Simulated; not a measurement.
# N2CeSr, PBE0: a self-consistent calculation at fixed positions

Program: an electronic-structure code (development build), plane waves with its own PAW datasets. The cell matches entry 1532026 of the Crystallography Open Database, at 0.984 times its volume per atom.

## Input

Lengths are in Å, energies in eV and positions fractional. Keys for the starting density, mixing and convergence are left out.

```yaml
crystal:
  lattice:
    - [1.801388, 3.120095, 0.0]
    - [-1.801388, 3.120095, 0.0]
    - [-1.801388, 1.040028, 5.954558]
  atoms:
    - { symbol: "N", position: [0.2361, 0.5278, 0.7083] }
    - { symbol: "N", position: [0.7639, 0.4722, 0.2917] }
    - { symbol: Ce, position: [0.5, 0.0, 0.5], spin: 1.0 }
    - { symbol: Sr, position: [0.0, 0.0, 0.0] }
kpoints:
  mp_grid: { grid: [4, 4, 2], shift: [0, 0, 0] }
magnetization:
  spin_polarized: true
scf:
  occupations: { method: gaussian, width: 0.2157 }
hamiltonian:
  pseudopotentials: { kind: paw }
  xc: pbe0
basis:
  ecutwfc: 420
```

## Result

The hybrid ran on the mesh above. Its free energy and density were then corrected to a 6×6×3 mesh, by adding the change that a PBE run showed between the two meshes.

- Free energy: -10896.7385 eV per cell, -2724.1846 eV per atom (its zero depends on the PAW datasets)
- Valence electrons: 32
- k-points at the start of the run: 14
- Spin: collinear, with every site's spin moment under 0.01 μB

Electrons near each atom are the smooth valence density's integral over a sphere (radii in Å: N 1.02, Ce 1.40, Sr 1.40). The spheres may overlap, only waves up to 11 Å⁻¹ are summed, and the values aren't ionic charges.

| Atom | Electrons |
|---|---|
| N 1 | 4.82 |
| N 2 | 4.82 |
| Ce 3 | 9.38 |
| Sr 4 | 8.14 |

Long-wave Fourier components of the smooth valence density, as its integral over the cell times exp(-iG·r), in electrons:

| h k l | d, Å | Re | Im |
|---|---|---|---|
| 0 0 1 | 5.955 | -3.69 | 0.00 |
| 0 1 1 | 3.074 | 0.83 | 0.00 |
| 1 0 0 | 3.074 | 0.83 | 0.00 |
| 1 1 0 | 3.074 | 0.83 | 0.00 |
| 0 0 2 | 2.977 | 2.88 | 0.00 |
| 0 1 0 | 2.946 | 2.01 | 0.00 |
| 1 0 -1 | 2.946 | 2.01 | 0.00 |
| 1 1 1 | 2.946 | 2.01 | 0.00 |
| 1 0 1 | 2.558 | 12.7 | 0.00 |
| 0 1 2 | 2.558 | 12.7 | 0.00 |
| 1 1 -1 | 2.558 | 12.7 | 0.00 |
| 0 1 -1 | 2.350 | 2.95 | 0.00 |
| 1 0 -2 | 2.350 | 2.95 | 0.00 |
| 1 1 2 | 2.350 | 2.95 | 0.00 |

This state isn't known to be the ground state. A hybrid can settle in a wrong state on a partly filled d or f shell, so these values are doubtful.
